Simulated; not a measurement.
# Eu2Bi4, r2SCAN: a self-consistent calculation at fixed positions

Program: an electronic-structure code (development build), plane waves with its own PAW datasets. The cell is a known structure type with other elements put in, at an estimated volume. It was generated, and needn't be a real material.

## Input

Lengths are in Å, energies in eV and positions fractional. Keys for the starting density, mixing and convergence are left out.

```yaml
crystal:
  lattice:
    - [4.798263, 0.0, 0.0]
    - [2.399131, -8.718495, 0.0]
    - [0.0, 0.0, -4.712145]
  atoms:
    - { symbol: Eu, position: [0.0974, 0.8052, 0.75] }
    - { symbol: Eu, position: [0.9026, 0.1948, 0.25] }
    - { symbol: Bi, position: [0.4342, 0.1316, 0.75] }
    - { symbol: Bi, position: [0.5658, 0.8684, 0.25] }
    - { symbol: Bi, position: [0.7449, 0.5102, 0.75] }
    - { symbol: Bi, position: [0.2551, 0.4898, 0.25] }
kpoints:
  mp_grid: { grid: [4, 2, 4], shift: [0.5, 0.0, 0.5] }
magnetization:
  spin_polarized: false
scf:
  occupations: { method: fermi_dirac }
hamiltonian:
  pseudopotentials: { kind: paw }
  xc: r2scan
basis:
  ecutwfc: 500
```

## Result

- Free energy: -67194.0022 eV per cell, -11199.0004 eV per atom (its zero depends on the PAW datasets)
- Energy extrapolated to zero smearing: -67193.8620 eV per cell
- Valence electrons: 94
- k-points at the start of the run: 16 (the crystal's symmetry wasn't imposed)
- Spin: not polarised

Electrons near each atom are the smooth valence density's integral over a sphere (radii in Å: Eu 1.40, Bi 1.40). The spheres may overlap, only waves up to 11 Å⁻¹ are summed, and the values aren't ionic charges.

| Atom | Electrons |
|---|---|
| Eu 1 | 14.66 |
| Eu 2 | 14.66 |
| Bi 3 | 12.88 |
| Bi 4 | 12.88 |
| Bi 5 | 12.82 |
| Bi 6 | 12.82 |

Long-wave Fourier components of the smooth valence density, as its integral over the cell times exp(-iG·r), in electrons:

| h k l | d, Å | Re | Im |
|---|---|---|---|
| 0 1 0 | 8.719 | 1.71 | 0.00 |
| 1 0 0 | 4.626 | -0.21 | 0.00 |
| 1 1 0 | 4.626 | -0.21 | 0.00 |
| 0 2 0 | 4.359 | 0.43 | 0.00 |
| 0 1 1 | 4.145 | -8.66 | 0.00 |
| 0 1 -1 | 4.145 | 8.66 | 0.00 |
| 1 -1 0 | 3.700 | -10.3 | 0.00 |
| 1 2 0 | 3.700 | -10.3 | 0.00 |
| 1 0 1 | 3.301 | 1.44 | 0.00 |
| 1 0 -1 | 3.301 | -1.45 | 0.00 |
| 1 1 1 | 3.301 | -1.45 | 0.00 |
| 1 1 -1 | 3.301 | 1.44 | 0.00 |
| 0 2 1 | 3.200 | 6.16 | 0.00 |
| 0 2 -1 | 3.200 | -6.16 | 0.00 |

This state isn't known to be the ground state.
